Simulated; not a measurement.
# Pd2K2P2, r2SCAN: a self-consistent calculation at fixed positions

Program: an electronic-structure code (development build), plane waves with its own PAW datasets. The cell is a known structure type with other elements put in, then strained and with its atoms displaced. It was generated, and needn't be a real material.

## Input

Lengths are in Å, energies in eV and positions fractional. Keys for the starting density, mixing and convergence are left out.

```yaml
crystal:
  lattice:
    - [2.149515, 3.67997, 0.02919]
    - [-2.093802, 3.647804, 0.019018]
    - [0.021333, 0.058373, 8.763529]
  atoms:
    - { symbol: Pd, position: [0.33047, 0.333013, 0.261327] }
    - { symbol: Pd, position: [0.690507, 0.651573, 0.741535] }
    - { symbol: K, position: [0.973227, 0.000493, 0.997593] }
    - { symbol: K, position: [0.980236, 0.088753, 0.524992] }
    - { symbol: P, position: [0.271531, 0.383531, 0.726489] }
    - { symbol: P, position: [0.627309, 0.679547, 0.234462] }
kpoints:
  mp_grid: { grid: [5, 5, 2], shift: [0.5, 0.0, 0.5] }
magnetization:
  spin_polarized: false
scf:
  occupations: { method: fermi_dirac }
  lower_state_search: "off"
hamiltonian:
  pseudopotentials: { kind: paw }
  xc: r2scan
basis:
  ecutwfc: 500
```

## Result

- Free energy: -18575.8799 eV per cell, -3095.9800 eV per atom (its zero depends on the PAW datasets)
- Energy extrapolated to zero smearing: -18575.7967 eV per cell
- Valence electrons: 64
- k-points at the start of the run: 25
- Spin: not polarised

Electrons near each atom are the smooth valence density's integral over a sphere (radii in Å: Pd 1.40, K 1.40, P 1.39). The spheres may overlap, only waves up to 11 Å⁻¹ are summed, and the values aren't ionic charges.

| Atom | Electrons |
|---|---|
| Pd 1 | 17.30 |
| Pd 2 | 17.44 |
| K 3 | 7.90 |
| K 4 | 7.98 |
| P 5 | 4.68 |
| P 6 | 4.46 |

Long-wave Fourier components of the smooth valence density, as its integral over the cell times exp(-iG·r), in electrons:

| h k l | d, Å | Re | Im |
|---|---|---|---|
| 0 0 1 | 8.763 | -2.25 | 1.40 |
| 0 0 2 | 4.381 | -22.0 | -2.86 |
| 1 0 0 | 3.696 | -1.69 | 1.83 |
| 1 1 0 | 3.663 | -5.28 | -1.51 |
| 0 1 0 | 3.648 | -6.39 | -3.28 |
| 1 0 1 | 3.419 | -18.7 | 4.70 |
| 1 1 1 | 3.396 | 19.4 | 2.53 |
| 1 0 -1 | 3.393 | 19.9 | -2.87 |
| 0 1 1 | 3.371 | -15.5 | 2.59 |
| 0 1 -1 | 3.365 | 19.2 | 4.48 |
| 1 1 -1 | 3.364 | -16.4 | 2.54 |
| 0 0 3 | 2.921 | 4.94 | 2.40 |
| 1 0 2 | 2.840 | 22.2 | -0.33 |
| 1 1 2 | 2.829 | 19.0 | -2.08 |

This state isn't known to be the ground state.
